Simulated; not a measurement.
# C2H4, PBE: a self-consistent calculation at fixed positions

Program: an electronic-structure code (development build), plane waves with its own PAW datasets. The system is an isolated atom, molecule or cluster in a periodic box.

## Input

Lengths are in Å, energies in eV and positions fractional. Keys for the starting density, mixing and convergence are left out.

```yaml
crystal:
  lattice:
    - [9.850292, 0.0, 0.0]
    - [0.0, 10.047189, 0.0]
    - [0.0, 0.0, 9.410182]
  atoms:
    - { symbol: C, position: [0.541797347, 0.543021194, 0.503673594] }
    - { symbol: C, position: [0.459844884, 0.436031181, 0.493965611] }
    - { symbol: H, position: [0.614105264, 0.545198026, 0.403942893] }
    - { symbol: H, position: [0.548663102, 0.621667716, 0.578160897] }
    - { symbol: H, position: [0.385894736, 0.437171741, 0.596057107] }
    - { symbol: H, position: [0.452077133, 0.378332284, 0.416027974] }
kpoints:
  mp_grid: { grid: [1, 1, 1], shift: [0.0, 0.0, 0.0] }
magnetization:
  spin_polarized: false
scf:
  occupations: { method: fermi_dirac }
  lower_state_search: "off"
hamiltonian:
  pseudopotentials: { kind: paw }
  xc: pbe
basis:
  ecutwfc: 420
```

## Result

- Free energy: -564.2632 eV per cell, -94.0439 eV per atom (its zero depends on the PAW datasets)
- Energy extrapolated to zero smearing: -564.2632 eV per cell
- Valence electrons: 12
- k-points at the start of the run: 1
- Spin: not polarised

Electrons near each atom are the smooth valence density's integral over a sphere (radii in Å: C 1.06, H 0.66). The spheres may overlap, only waves up to 11 Å⁻¹ are summed, and the values aren't ionic charges.

| Atom | Electrons |
|---|---|
| C 1 | 4.47 |
| C 2 | 4.59 |
| H 3 | 0.78 |
| H 4 | 0.90 |
| H 5 | 0.75 |
| H 6 | 1.08 |

Long-wave Fourier components of the smooth valence density, as its integral over the cell times exp(-iG·r), in electrons:

| h k l | d, Å | Re | Im |
|---|---|---|---|
| 0 1 0 | 10.047 | -10.4 | -0.58 |
| 1 0 0 | 9.850 | -10.6 | 0.05 |
| 0 0 1 | 9.410 | -10.8 | -0.08 |
| 1 1 0 | 7.034 | 7.84 | 0.42 |
| 1 -1 0 | 7.034 | 10.5 | -0.62 |
| 0 1 1 | 6.868 | 9.14 | 0.62 |
| 0 1 -1 | 6.868 | 9.66 | 0.44 |
| 1 0 1 | 6.804 | 9.94 | 0.04 |
| 1 0 -1 | 6.804 | 9.30 | -0.12 |
| 1 1 1 | 5.634 | -7.21 | -0.48 |
| 1 1 -1 | 5.634 | -7.15 | -0.29 |
| 1 -1 1 | 5.634 | -10.1 | 0.51 |
| 1 -1 -1 | 5.634 | -8.88 | 0.62 |
| 0 2 0 | 5.024 | 6.54 | 0.82 |

This state isn't known to be the ground state.
